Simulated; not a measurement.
# Ru3B2Th, r2SCAN: a self-consistent calculation at fixed positions

Program: an electronic-structure code (development build), plane waves with its own PAW datasets. The cell is strained, with displaced atoms. It was generated, and needn't be a real material.

## Input

Lengths are in Å, energies in eV and positions fractional. Keys for the starting density, mixing and convergence are left out.

```yaml
crystal:
  lattice:
    - [5.531813, 0.01501, 0.007858]
    - [-2.752907, 4.822092, -0.01874]
    - [0.004364, -0.009498, 3.096024]
  atoms:
    - { symbol: Ru, position: [0.494234, 0.990752, 0.493478] }
    - { symbol: Ru, position: [0.487725, 0.476474, 0.470173] }
    - { symbol: Ru, position: [0.987807, 0.487106, 0.491483] }
    - { symbol: B, position: [0.332476, 0.670413, 0.987332] }
    - { symbol: B, position: [0.675576, 0.345693, 0.983763] }
    - { symbol: Th, position: [0.996567, 0.971367, 0.94131] }
kpoints:
  mp_grid: { grid: [4, 4, 6], shift: [0.0, 0.0, 0.0] }
magnetization:
  spin_polarized: false
scf:
  occupations: { method: cold, width: 0.0659 }
  lower_state_search: "off"
hamiltonian:
  pseudopotentials: { kind: paw }
  xc: r2scan
basis:
  ecutwfc: 500
```

## Result

- Free energy: -31232.8752 eV per cell, -5205.4792 eV per atom (its zero depends on the PAW datasets)
- Energy extrapolated to zero smearing: -31232.8759 eV per cell
- Valence electrons: 66
- k-points at the start of the run: 52
- Spin: not polarised

Electrons near each atom are the smooth valence density's integral over a sphere (radii in Å: Ru 1.40, B 1.15, Th 1.40). The spheres may overlap, only waves up to 11 Å⁻¹ are summed, and the values aren't ionic charges.

| Atom | Electrons |
|---|---|
| Ru 1 | 15.49 |
| Ru 2 | 15.51 |
| Ru 3 | 15.55 |
| B 4 | 3.00 |
| B 5 | 3.12 |
| Th 6 | 8.68 |

Long-wave Fourier components of the smooth valence density, as its integral over the cell times exp(-iG·r), in electrons:

| h k l | d, Å | Re | Im |
|---|---|---|---|
| 0 1 0 | 4.830 | -7.82 | -0.74 |
| 1 0 0 | 4.811 | -7.64 | -0.26 |
| 1 -1 0 | 4.789 | -7.90 | -1.84 |
| 0 0 1 | 3.096 | -23.0 | -1.05 |
| 1 1 0 | 2.789 | -3.70 | 0.14 |
| 1 -2 0 | 2.776 | -3.56 | 1.07 |
| 2 -1 0 | 2.766 | -3.58 | -1.03 |
| 0 1 -1 | 2.614 | 9.94 | -0.63 |
| 1 -1 1 | 2.607 | 10.0 | 0.03 |
| 1 0 -1 | 2.604 | 9.87 | -1.98 |
| 1 0 1 | 2.603 | 9.58 | 2.74 |
| 0 1 1 | 2.599 | 9.04 | 4.42 |
| 1 -1 -1 | 2.594 | 9.79 | -0.13 |
| 0 2 0 | 2.415 | 23.5 | 5.19 |

This state isn't known to be the ground state.
